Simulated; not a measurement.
# PbSb, r2SCAN: a self-consistent calculation at fixed positions

Program: an electronic-structure code (development build), plane waves with its own PAW datasets. The cell is a known structure type with other elements put in, at an estimated volume. It was generated, and needn't be a real material.

## Input

Lengths are in Å, energies in eV and positions fractional. Keys for the starting density, mixing and convergence are left out.

```yaml
crystal:
  lattice:
    - [0.0, 3.186153, 3.186153]
    - [3.186153, 0.0, 3.186153]
    - [3.186153, 3.186153, 0.0]
  atoms:
    - { symbol: Pb, position: [0.0, 0.0, 0.0] }
    - { symbol: Sb, position: [0.5, 0.5, 0.5] }
kpoints:
  mp_grid: { grid: [5, 5, 5], shift: [0.0, 0.0, 0.0] }
magnetization:
  spin_polarized: false
scf:
  occupations: { method: fermi_dirac }
  lower_state_search: "off"
hamiltonian:
  pseudopotentials: { kind: paw }
  xc: r2scan
basis:
  ecutwfc: 500
```

## Result

- Free energy: -18419.9102 eV per cell, -9209.9551 eV per atom (its zero depends on the PAW datasets)
- Energy extrapolated to zero smearing: -18419.8831 eV per cell
- Valence electrons: 29
- k-points at the start of the run: 10
- Spin: not polarised

Electrons near each atom are the smooth valence density's integral over a sphere (radii in Å: Pb 1.40, Sb 1.40). The spheres may overlap, only waves up to 11 Å⁻¹ are summed, and the values aren't ionic charges.

| Atom | Electrons |
|---|---|
| Pb 1 | 11.95 |
| Sb 2 | 13.03 |

Long-wave Fourier components of the smooth valence density, as its integral over the cell times exp(-iG·r), in electrons:

| h k l | d, Å | Re | Im |
|---|---|---|---|
| 0 1 0 | 3.679 | -1.34 | 0.00 |
| 1 0 0 | 3.679 | -1.34 | 0.00 |
| 0 0 1 | 3.679 | -1.34 | 0.00 |
| 1 1 1 | 3.679 | -1.34 | 0.00 |
| 0 1 1 | 3.186 | 17.2 | 0.00 |
| 1 0 1 | 3.186 | 17.2 | 0.00 |
| 1 1 0 | 3.186 | 17.2 | 0.00 |
| 1 -1 0 | 2.253 | 11.9 | 0.00 |
| 0 1 -1 | 2.253 | 11.9 | 0.00 |
| 1 0 -1 | 2.253 | 11.9 | 0.00 |
| 1 2 1 | 2.253 | 11.9 | 0.00 |
| 2 1 1 | 2.253 | 11.9 | 0.00 |
| 1 1 2 | 2.253 | 11.9 | 0.00 |
| 1 2 2 | 1.921 | -1.57 | 0.00 |

This state isn't known to be the ground state.
